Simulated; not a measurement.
# O3PbTi, r2SCAN: a self-consistent calculation at fixed positions

Program: an electronic-structure code (development build), plane waves with its own PAW datasets. The cell is strained, with displaced atoms. It was generated, and needn't be a real material.

## Input

Lengths are in Å, energies in eV and positions fractional. Keys for the starting density, mixing and convergence are left out.

```yaml
crystal:
  lattice:
    - [3.97062335, -0.00352791, -0.01207152]
    - [-0.00352791, 3.96368928, 0.00209127]
    - [-0.01278551, 0.00221497, 4.20153617]
  atoms:
    - { symbol: O, position: [0.49585173, 0.99699162, 0.62866816] }
    - { symbol: O, position: [0.0041026, 0.50683765, 0.60058384] }
    - { symbol: O, position: [0.49804408, 0.51236163, 0.12718495] }
    - { symbol: Pb, position: [0.99520465, 0.00258364, 0.00868427] }
    - { symbol: Ti, position: [0.49168473, 0.4996502, 0.5274777] }
kpoints:
  mp_grid: { grid: [5, 5, 4], shift: [0.0, 0.5, 0.0] }
magnetization:
  spin_polarized: true
scf:
  occupations: { method: fermi_dirac }
hamiltonian:
  pseudopotentials: { kind: paw }
  xc: r2scan
basis:
  ecutwfc: 500
```

## Result

- Free energy: -16135.7013 eV per cell, -3227.1403 eV per atom (its zero depends on the PAW datasets)
- Energy extrapolated to zero smearing: -16135.7013 eV per cell
- Valence electrons: 44
- k-points at the start of the run: 51
- Spin: collinear, with every site's spin moment under 0.01 μB

Electrons near each atom are the smooth valence density's integral over a sphere (radii in Å: O 0.95, Pb 1.40, Ti 1.40). The spheres may overlap, only waves up to 11 Å⁻¹ are summed, and the values aren't ionic charges.

| Atom | Electrons |
|---|---|
| O 1 | 5.71 |
| O 2 | 5.71 |
| O 3 | 5.77 |
| Pb 4 | 11.77 |
| Ti 5 | 12.09 |

Long-wave Fourier components of the smooth valence density, as the integral over the cell of the density times exp(-iG·r), in electrons:

| h k l | d, Å | Re | Im |
|---|---|---|---|
| 0 0 1 | 4.202 | -3.26 | 4.09 |
| 1 0 0 | 3.971 | -4.33 | -0.51 |
| 0 1 0 | 3.964 | -4.32 | 0.55 |
| 1 0 -1 | 2.895 | 10.2 | -0.28 |
| 0 1 1 | 2.885 | 11.5 | 2.07 |
| 0 1 -1 | 2.882 | 11.4 | -2.23 |
| 1 0 1 | 2.877 | 10.5 | 1.69 |
| 1 -1 0 | 2.808 | 9.34 | 0.96 |
| 1 1 0 | 2.803 | 9.35 | 0.29 |
| 1 -1 -1 | 2.340 | 7.70 | 7.14 |
| 1 1 -1 | 2.335 | 8.19 | 6.36 |
| 1 -1 1 | 2.329 | 8.15 | -6.57 |
| 1 1 1 | 2.328 | 7.64 | -7.33 |
| 0 0 2 | 2.101 | 10.1 | -11.9 |

This state isn't known to be the ground state.
